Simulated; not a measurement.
# Ba2Zn2P2F2, PBE: a self-consistent calculation at fixed positions

Program: an electronic-structure code (development build), plane waves with its own PAW datasets. The cell is strained, with displaced atoms. It was generated, and needn't be a real material.

## Input

Lengths are in Å, energies in eV and positions fractional. Keys for the starting density, mixing and convergence are left out.

```yaml
crystal:
  lattice:
    - [4.101644, -0.036117, -0.220166]
    - [-0.036117, 3.944342, -0.012473]
    - [-0.500971, -0.028382, 9.164341]
  atoms:
    - { symbol: Ba, position: [0.241666, 0.245654, 0.332453] }
    - { symbol: Ba, position: [0.746436, 0.749729, 0.667819] }
    - { symbol: Zn, position: [0.251488, 0.747573, 0.00526] }
    - { symbol: Zn, position: [0.743876, 0.259309, 0.994342] }
    - { symbol: P, position: [0.742703, 0.750306, 0.150127] }
    - { symbol: P, position: [0.243655, 0.246032, 0.846533] }
    - { symbol: F, position: [0.259002, 0.749502, 0.506748] }
    - { symbol: F, position: [0.744341, 0.250126, 0.49697] }
kpoints:
  mp_grid: { grid: [5, 5, 2], shift: [0.0, 0.0, 0.0] }
magnetization:
  spin_polarized: false
scf:
  occupations: { method: fermi_dirac }
  lower_state_search: "off"
hamiltonian:
  pseudopotentials: { kind: paw }
  xc: pbe
basis:
  ecutwfc: 420
```

## Result

- Free energy: -21674.0070 eV per cell, -2709.2509 eV per atom (its zero depends on the PAW datasets)
- Energy extrapolated to zero smearing: -21674.0041 eV per cell
- Valence electrons: 68
- k-points at the start of the run: 26
- Spin: not polarised

Electrons near each atom are the smooth valence density's integral over a sphere (radii in Å: Ba 1.40, Zn 1.40, P 1.39, F 0.96). The spheres may overlap, only waves up to 11 Å⁻¹ are summed, and the values aren't ionic charges.

| Atom | Electrons |
|---|---|
| Ba 1 | 7.45 |
| Ba 2 | 7.47 |
| Zn 3 | 11.50 |
| Zn 4 | 11.49 |
| P 5 | 4.70 |
| P 6 | 4.68 |
| F 7 | 6.75 |
| F 8 | 6.75 |

Long-wave Fourier components of the smooth valence density, as its integral over the cell times exp(-iG·r), in electrons:

| h k l | d, Å | Re | Im |
|---|---|---|---|
| 0 0 1 | 9.124 | 5.82 | 0.26 |
| 0 0 2 | 4.562 | 24.3 | -0.29 |
| 1 0 0 | 4.083 | -0.83 | 0.02 |
| 0 1 0 | 3.944 | -0.52 | 0.02 |
| 1 0 -1 | 3.887 | 4.41 | 0.18 |
| 0 1 -1 | 3.630 | 2.91 | 0.15 |
| 0 1 1 | 3.610 | -4.23 | -0.01 |
| 1 0 1 | 3.585 | -4.00 | -0.11 |
| 1 0 -2 | 3.220 | -9.92 | -0.35 |
| 0 0 3 | 3.041 | 9.22 | 0.32 |
| 0 1 -2 | 2.995 | -11.9 | -0.05 |
| 0 1 2 | 2.972 | 10.3 | 0.15 |
| 1 0 2 | 2.891 | 5.88 | 0.40 |
| 1 -1 0 | 2.863 | -17.5 | -0.22 |

This state isn't known to be the ground state.
